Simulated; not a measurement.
# VF6Cs2Tl, r2SCAN: a self-consistent calculation at fixed positions

Program: an electronic-structure code (development build), plane waves with its own PAW datasets. The cell is a slab in vacuum. It was generated, and needn't be a real material.

## Input

Lengths are in Å, energies in eV and positions fractional. Keys for the starting density, mixing and convergence are left out.

```yaml
crystal:
  lattice:
    - [6.57525, 0.0, 0.0]
    - [3.300641, 5.782295, 0.0]
    - [0.0, 0.0, 16.295223]
  atoms:
    - { symbol: V, position: [0.190921, 0.231732, 0.204334] }
    - { symbol: F, position: [0.514472, 0.045751, 0.277862] }
    - { symbol: F, position: [0.358727, 0.332391, 0.134947] }
    - { symbol: F, position: [0.925885, 0.35013, 0.13459] }
    - { symbol: F, position: [0.056894, 0.121241, 0.280362] }
    - { symbol: F, position: [0.091806, 0.449783, 0.280115] }
    - { symbol: F, position: [0.348642, 0.951162, 0.136866] }
    - { symbol: Cs, position: [0.510224, 0.570388, 0.302277] }
    - { symbol: Cs, position: [0.869005, 0.888387, 0.125821] }
    - { symbol: Tl, position: [0.533673, 0.522516, 0.039714] }
kpoints:
  mp_grid: { grid: [3, 3, 1], shift: [0.0, 0.5, 0.0] }
magnetization:
  spin_polarized: true
scf:
  occupations: { method: fermi_dirac }
hamiltonian:
  pseudopotentials: { kind: paw }
  xc: r2scan
basis:
  ecutwfc: 500
```

## Result

- Free energy: -30615.5574 eV per cell, -3061.5557 eV per atom (its zero depends on the PAW datasets)
- Energy extrapolated to zero smearing: -30615.5173 eV per cell
- Valence electrons: 86
- k-points at the start of the run: 5
- Spin: collinear
- Total spin moment of the cell: about 2.0 μB

Electrons near each atom are the smooth valence density's integral over a sphere (radii in Å: V 1.40, F 0.96, Cs 1.40, Tl 1.40). The spheres may overlap, only waves up to 11 Å⁻¹ are summed, and the values aren't ionic charges. The spin moments are the program's own, from other spheres that don't overlap.

| Atom | Electrons | Spin moment, μB |
|---|---|---|
| V 1 | 13.28 | 1.28 |
| F 2 | 6.68 | 0.00 |
| F 3 | 6.74 | 0.01 |
| F 4 | 6.74 | 0.02 |
| F 5 | 6.74 | 0.01 |
| F 6 | 6.77 | 0.00 |
| F 7 | 6.72 | 0.00 |
| Cs 8 | 6.66 | 0.00 |
| Cs 9 | 6.66 | 0.01 |
| Tl 10 | 11.09 | 0.02 |

Long-wave Fourier components of the smooth valence density, as its integral over the cell times exp(-iG·r), in electrons:

| h k l | d, Å | Re | Im |
|---|---|---|---|
| 0 0 1 | 16.295 | 28.9 | -66.0 |
| 0 0 2 | 8.148 | -27.9 | -27.9 |
| 0 1 0 | 5.782 | -5.75 | -20.6 |
| 1 1 0 | 5.721 | -9.49 | -14.1 |
| 1 0 0 | 5.710 | -5.27 | -16.0 |
| 0 1 1 | 5.449 | -25.9 | -5.37 |
| 0 1 -1 | 5.449 | 13.9 | -2.99 |
| 0 0 3 | 5.432 | -5.77 | 5.05 |
| 1 1 1 | 5.398 | -7.68 | 11.6 |
| 1 1 -1 | 5.398 | 14.3 | -19.0 |
| 1 0 1 | 5.389 | -22.7 | -3.56 |
| 1 0 -1 | 5.389 | 10.3 | 0.10 |
| 0 1 2 | 4.715 | -18.7 | 15.8 |
| 0 1 -2 | 4.715 | -1.62 | 17.4 |

This state isn't known to be the ground state.
